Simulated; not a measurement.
# Ge8, PBE: a self-consistent calculation at fixed positions

Program: an electronic-structure code (development build), plane waves with its own PAW datasets. The cell is strained, with displaced atoms. It was generated, and needn't be a real material.

## Input

Lengths are in Å, energies in eV and positions fractional. Keys for the starting density, mixing and convergence are left out.

```yaml
crystal:
  lattice:
    - [-2.828919, -0.001625, 2.881986]
    - [2.836123, 0.055217, 2.88919]
    - [0.056842, 5.666732, 0.053593]
  atoms:
    - { symbol: Ge, position: [0.052568, 0.980459, 6.5e-05] }
    - { symbol: Ge, position: [0.497344, 0.497952, 0.516461] }
    - { symbol: Ge, position: [0.267371, 0.272236, 0.256937] }
    - { symbol: Ge, position: [0.744435, 0.727284, 0.749064] }
    - { symbol: Ge, position: [0.271491, 0.733886, 0.734692] }
    - { symbol: Ge, position: [0.717534, 0.275524, 0.255973] }
    - { symbol: Ge, position: [0.017834, 0.493201, 0.987166] }
    - { symbol: Ge, position: [0.482813, 0.012274, 0.496859] }
kpoints:
  mp_grid: { grid: [5, 5, 3], shift: [0.5, 0.0, 0.5] }
magnetization:
  spin_polarized: false
scf:
  occupations: { method: fermi_dirac }
  lower_state_search: "off"
hamiltonian:
  pseudopotentials: { kind: paw }
  xc: pbe
basis:
  ecutwfc: 420
```

## Result

- Free energy: -34303.0535 eV per cell, -4287.8817 eV per atom (its zero depends on the PAW datasets)
- Energy extrapolated to zero smearing: -34303.0204 eV per cell
- Valence electrons: 112
- k-points at the start of the run: 38
- Spin: not polarised

Electrons near each atom are the smooth valence density's integral over a sphere (radii in Å: Ge 1.40). The spheres may overlap, only waves up to 11 Å⁻¹ are summed, and the values aren't ionic charges.

| Atom | Electrons |
|---|---|
| Ge 1 | 15.17 |
| Ge 2 | 16.59 |
| Ge 3 | 16.21 |
| Ge 4 | 15.85 |
| Ge 5 | 16.48 |
| Ge 6 | 15.72 |
| Ge 7 | 15.82 |
| Ge 8 | 16.15 |

Long-wave Fourier components of the smooth valence density, as its integral over the cell times exp(-iG·r), in electrons:

| h k l | d, Å | Re | Im |
|---|---|---|---|
| 0 0 1 | 5.665 | -2.24 | 1.99 |
| 0 1 0 | 4.047 | -6.17 | -0.03 |
| 1 0 0 | 4.038 | -6.00 | -6.34 |
| 0 1 1 | 3.337 | -40.6 | 0.01 |
| 1 0 -1 | 3.290 | 40.7 | -3.63 |
| 1 0 1 | 3.286 | 40.3 | -0.78 |
| 0 1 -1 | 3.251 | 40.5 | 3.04 |
| 1 1 0 | 2.885 | 0.25 | -0.53 |
| 0 0 2 | 2.833 | -0.08 | -0.43 |
| 1 -1 0 | 2.832 | 0.17 | -6.30 |
| 1 1 1 | 2.591 | 3.59 | -1.06 |
| 1 -1 -1 | 2.554 | 4.02 | -1.02 |
| 1 1 -1 | 2.552 | -5.27 | -1.47 |
| 1 -1 1 | 2.513 | -4.36 | -0.97 |

This state isn't known to be the ground state.
